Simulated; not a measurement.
# NaErO2, r2SCAN: a self-consistent calculation at fixed positions

Program: an electronic-structure code (development build), plane waves with its own PAW datasets. The cell matches entry 1533716 of the Crystallography Open Database, at 1.034 times its volume per atom.

## Input

Lengths are in Å, energies in eV and positions fractional. Keys for the starting density, mixing and convergence are left out.

```yaml
crystal:
  lattice:
    - [1.71077, 2.963137, 0.0]
    - [-1.71077, 2.963137, 0.0]
    - [-1.71077, 0.987709, 5.592532]
  atoms:
    - { symbol: Na, position: [0.5, 0.0, 0.5] }
    - { symbol: Er, position: [0.0, 0.0, 0.0] }
    - { symbol: O, position: [0.264, 0.472, 0.792] }
    - { symbol: O, position: [0.736, 0.528, 0.208] }
kpoints:
  mp_grid: { grid: [6, 6, 3], shift: [0.0, 0.5, 0.5] }
magnetization:
  spin_polarized: false
scf:
  occupations: { method: fermi_dirac, width: 0.0242 }
hamiltonian:
  pseudopotentials: { kind: paw }
  xc: r2scan
basis:
  ecutwfc: 500
```

## Result

- Free energy: -14728.1828 eV per cell, -3682.0457 eV per atom (its zero depends on the PAW datasets)
- Energy extrapolated to zero smearing: -14728.1743 eV per cell
- Valence electrons: 43
- k-points at the start of the run: 54 (the crystal's symmetry wasn't imposed)
- Spin: not polarised

Electrons near each atom are the smooth valence density's integral over a sphere (radii in Å: Na 1.40, Er 1.40, O 0.95). The spheres may overlap, only waves up to 11 Å⁻¹ are summed, and the values aren't ionic charges.

| Atom | Electrons |
|---|---|
| Na 1 | 8.30 |
| Er 2 | 20.10 |
| O 3 | 5.68 |
| O 4 | 5.68 |

Long-wave Fourier components of the smooth valence density, as the integral over the cell of the density times exp(-iG·r), in electrons:

| h k l | d, Å | Re | Im |
|---|---|---|---|
| 0 0 1 | 5.593 | 13.9 | 0.00 |
| 0 1 1 | 2.918 | 6.81 | 0.00 |
| 1 0 0 | 2.918 | 6.82 | 0.00 |
| 1 1 0 | 2.918 | 6.81 | 0.00 |
| 0 0 2 | 2.796 | 12.8 | 0.00 |
| 0 1 0 | 2.794 | 11.7 | 0.00 |
| 1 0 -1 | 2.794 | 11.7 | 0.00 |
| 1 1 1 | 2.794 | 11.7 | 0.00 |
| 0 1 2 | 2.420 | 25.6 | 0.00 |
| 1 0 1 | 2.420 | 25.6 | 0.00 |
| 1 1 -1 | 2.420 | 25.6 | 0.00 |
| 0 1 -1 | 2.221 | 2.72 | 0.00 |
| 1 0 -2 | 2.221 | 2.72 | 0.00 |
| 1 1 2 | 2.221 | 2.72 | 0.00 |

This state isn't known to be the ground state. Spin polarisation was switched off, and a magnetic state may lie much lower.
